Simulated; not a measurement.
# Na2O8V2Sr2, r2SCAN: a self-consistent calculation at fixed positions

Program: an electronic-structure code (development build), plane waves with its own PAW datasets. The cell is disordered. It was generated, and needn't be a real material.

## Input

Lengths are in Å, energies in eV and positions fractional. Keys for the starting density, mixing and convergence are left out.

```yaml
crystal:
  lattice:
    - [5.733064, 1.025426, 0.964553]
    - [-1.088491, 6.419659, -0.036494]
    - [0.376077, -0.497907, 5.478459]
  atoms:
    - { symbol: Na, position: [0.383218, 0.479108, 0.248595] }
    - { symbol: Na, position: [0.825772, 0.967401, 0.226471] }
    - { symbol: O, position: [0.907938, 0.755227, 0.842985] }
    - { symbol: O, position: [0.717223, 0.669807, 0.428066] }
    - { symbol: O, position: [0.628533, 0.199629, 0.03631] }
    - { symbol: O, position: [0.341604, 0.324029, 0.618371] }
    - { symbol: O, position: [0.134638, 0.636037, 0.617236] }
    - { symbol: O, position: [0.016979, 0.668276, 0.325532] }
    - { symbol: O, position: [0.141313, 0.659684, 0.008438] }
    - { symbol: O, position: [0.847587, 0.589366, 0.112319] }
    - { symbol: V, position: [0.52481, 0.723188, 0.835206] }
    - { symbol: V, position: [0.232291, 0.143039, 0.948762] }
    - { symbol: Sr, position: [0.290021, 0.952685, 0.414212] }
    - { symbol: Sr, position: [0.879933, 0.323174, 0.648018] }
kpoints:
  mp_grid: { grid: [3, 3, 4], shift: [0.0, 0.0, 0.0] }
magnetization:
  spin_polarized: false
scf:
  occupations: { method: fermi_dirac }
  lower_state_search: "off"
hamiltonian:
  pseudopotentials: { kind: paw }
  xc: r2scan
basis:
  ecutwfc: 500
```

## Result

- Free energy: -20446.6387 eV per cell, -1460.4742 eV per atom (its zero depends on the PAW datasets)
- Energy extrapolated to zero smearing: -20446.4426 eV per cell
- Valence electrons: 112
- k-points at the start of the run: 19
- Spin: not polarised

Electrons near each atom are the smooth valence density's integral over a sphere (radii in Å: Na 1.40, O 0.95, V 1.40, Sr 1.40). The spheres may overlap, only waves up to 11 Å⁻¹ are summed, and the values aren't ionic charges.

| Atom | Electrons |
|---|---|
| Na 1 | 8.47 |
| Na 2 | 8.49 |
| O 3 | 5.44 |
| O 4 | 5.51 |
| O 5 | 5.48 |
| O 6 | 5.51 |
| O 7 | 5.45 |
| O 8 | 5.47 |
| O 9 | 5.47 |
| O 10 | 5.43 |
| V 11 | 11.63 |
| V 12 | 11.68 |
| Sr 13 | 8.14 |
| Sr 14 | 8.02 |

Long-wave Fourier components of the smooth valence density, as its integral over the cell times exp(-iG·r), in electrons:

| h k l | d, Å | Re | Im |
|---|---|---|---|
| 0 1 0 | 6.471 | -8.30 | 14.8 |
| 1 0 0 | 5.765 | 3.77 | -6.64 |
| 0 0 1 | 5.355 | 8.96 | -1.04 |
| 1 0 1 | 4.426 | 2.48 | -1.41 |
| 1 1 0 | 4.374 | -9.27 | 6.09 |
| 0 1 -1 | 4.369 | 2.94 | 0.98 |
| 1 -1 0 | 4.239 | 8.12 | -7.63 |
| 0 1 1 | 3.919 | 8.75 | -3.83 |
| 1 -1 1 | 3.773 | -0.17 | -5.23 |
| 1 0 -1 | 3.560 | -7.37 | 4.22 |
| 1 1 1 | 3.545 | 14.3 | -3.31 |
| 1 1 -1 | 3.249 | -17.8 | 6.95 |
| 0 2 0 | 3.236 | -12.7 | -19.0 |
| 1 -1 -1 | 3.004 | 6.61 | 2.24 |

This state isn't known to be the ground state.
